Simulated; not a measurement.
# Ta6Tl2, a composed functional: a self-consistent calculation at fixed positions

Program: an electronic-structure code (development build), plane waves with its own PAW datasets. The cell is a known structure type with other elements put in, at an estimated volume. It was generated, and needn't be a real material.

## Input

Lengths are in Å, energies in eV and positions fractional. Keys for the starting density, mixing and convergence are left out.

```yaml
crystal:
  lattice:
    - [5.287943, 0.0, 0.0]
    - [0.0, 5.287943, 0.0]
    - [0.0, 0.0, 5.287943]
  atoms:
    - { symbol: Ta, position: [0.25, 0.0, 0.5] }
    - { symbol: Ta, position: [0.5, 0.75, 0.0] }
    - { symbol: Ta, position: [0.75, 0.0, 0.5] }
    - { symbol: Ta, position: [0.5, 0.25, 0.0] }
    - { symbol: Ta, position: [0.0, 0.5, 0.75] }
    - { symbol: Ta, position: [0.0, 0.5, 0.25] }
    - { symbol: Tl, position: [0.0, 0.0, 0.0] }
    - { symbol: Tl, position: [0.5, 0.5, 0.5] }
kpoints:
  mp_grid: { grid: [2, 2, 2], shift: [0, 0, 0] }
magnetization:
  spin_polarized: false
scf:
  occupations: { method: fermi_dirac, width: 0.0334 }
hamiltonian:
  pseudopotentials: { kind: paw }
  xc: { exchange: pbesol, correlation: pbesol, exx: { coeff: 0.163 } }
basis:
  ecutwfc: 420
```

## Result

The hybrid ran on the mesh above. Its free energy and density were then corrected to a 4×4×4 mesh, by adding the change that a PBEsol run showed between the two meshes.

- Free energy: -81611.9644 eV per cell, -10201.4956 eV per atom (its zero depends on the PAW datasets)
- Valence electrons: 104
- k-points at the start of the run: 4
- Spin: not polarised

Electrons near each atom are the smooth valence density's integral over a sphere (radii in Å: Ta 1.40, Tl 1.40). The spheres may overlap, only waves up to 11 Å⁻¹ are summed, and the values aren't ionic charges.

| Atom | Electrons |
|---|---|
| Ta 1 | 11.25 |
| Ta 2 | 11.25 |
| Ta 3 | 11.25 |
| Ta 4 | 11.25 |
| Ta 5 | 11.25 |
| Ta 6 | 11.25 |
| Tl 7 | 11.75 |
| Tl 8 | 11.75 |

Long-wave Fourier components of the smooth valence density, as its integral over the cell times exp(-iG·r), in electrons:

| h k l | d, Å | Re | Im |
|---|---|---|---|
| 0 1 1 | 3.739 | 0.51 | 0.00 |
| 0 1 -1 | 3.739 | 0.51 | 0.00 |
| 1 0 1 | 3.739 | 0.51 | 0.00 |
| 1 0 -1 | 3.739 | 0.51 | 0.00 |
| 1 1 0 | 3.739 | 0.51 | 0.00 |
| 1 -1 0 | 3.739 | 0.51 | 0.00 |
| 0 0 2 | 2.644 | 23.1 | 0.00 |
| 0 2 0 | 2.644 | 23.1 | 0.00 |
| 2 0 0 | 2.644 | 23.1 | 0.00 |
| 0 1 2 | 2.365 | 18.4 | 0.00 |
| 0 1 -2 | 2.365 | 18.4 | 0.00 |
| 0 2 1 | 2.365 | -18.4 | 0.00 |
| 0 2 -1 | 2.365 | -18.4 | 0.00 |
| 1 0 2 | 2.365 | -18.4 | 0.00 |

This state isn't known to be the ground state.
